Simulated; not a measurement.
# NiTiSb, PBE: a self-consistent calculation at fixed positions

Program: an electronic-structure code (development build), plane waves with its own PAW datasets. The cell matches entry 1539550 of the Crystallography Open Database, at 1.037 times its volume per atom.

## Input

Lengths are in Å, energies in eV and positions fractional. Keys for the starting density, mixing and convergence are left out.

```yaml
crystal:
  lattice:
    - [0.0, 2.975105, 2.975105]
    - [2.975105, 0.0, 2.975105]
    - [2.975105, 2.975105, 0.0]
  atoms:
    - { symbol: Ni, position: [0.0, 0.0, 0.0] }
    - { symbol: Ti, position: [0.25, 0.25, 0.25] }
    - { symbol: Sb, position: [0.75, 0.75, 0.75] }
kpoints:
  mp_grid: { grid: [5, 5, 5], shift: [0.0, 0.0, 0.0] }
magnetization:
  spin_polarized: false
scf:
  occupations: { method: fermi_dirac, width: 0.0103 }
  lower_state_search: "off"
hamiltonian:
  pseudopotentials: { kind: paw }
  xc: pbe
basis:
  ecutwfc: 420
```

## Result

- Free energy: -14825.3562 eV per cell, -4941.7854 eV per atom (its zero depends on the PAW datasets)
- Energy extrapolated to zero smearing: -14825.3545 eV per cell
- Valence electrons: 45
- k-points at the start of the run: 10
- Spin: not polarised

Electrons near each atom are the smooth valence density's integral over a sphere (radii in Å: Ni 1.38, Ti 1.40, Sb 1.40). The spheres may overlap, only waves up to 11 Å⁻¹ are summed, and the values aren't ionic charges.

| Atom | Electrons |
|---|---|
| Ni 1 | 18.12 |
| Ti 2 | 10.91 |
| Sb 3 | 13.39 |

Long-wave Fourier components of the smooth valence density, as its integral over the cell times exp(-iG·r), in electrons:

| h k l | d, Å | Re | Im |
|---|---|---|---|
| 0 1 0 | 3.435 | 14.5 | 1.82 |
| 1 0 0 | 3.435 | 14.5 | 1.82 |
| 0 0 1 | 3.435 | 14.5 | 1.82 |
| 1 1 1 | 3.435 | 14.5 | -1.82 |
| 0 1 1 | 2.975 | -2.42 | 0.00 |
| 1 0 1 | 2.975 | -2.42 | 0.00 |
| 1 1 0 | 2.975 | -2.42 | 0.00 |
| 0 1 -1 | 2.104 | 22.2 | 0.00 |
| 1 0 -1 | 2.104 | 22.2 | 0.00 |
| 1 1 2 | 2.104 | 22.2 | 0.00 |
| 1 2 1 | 2.104 | 22.2 | 0.00 |
| 1 -1 0 | 2.104 | 22.2 | 0.00 |
| 2 1 1 | 2.104 | 22.2 | 0.00 |
| 0 2 1 | 1.794 | 9.39 | -0.92 |

This state isn't known to be the ground state.
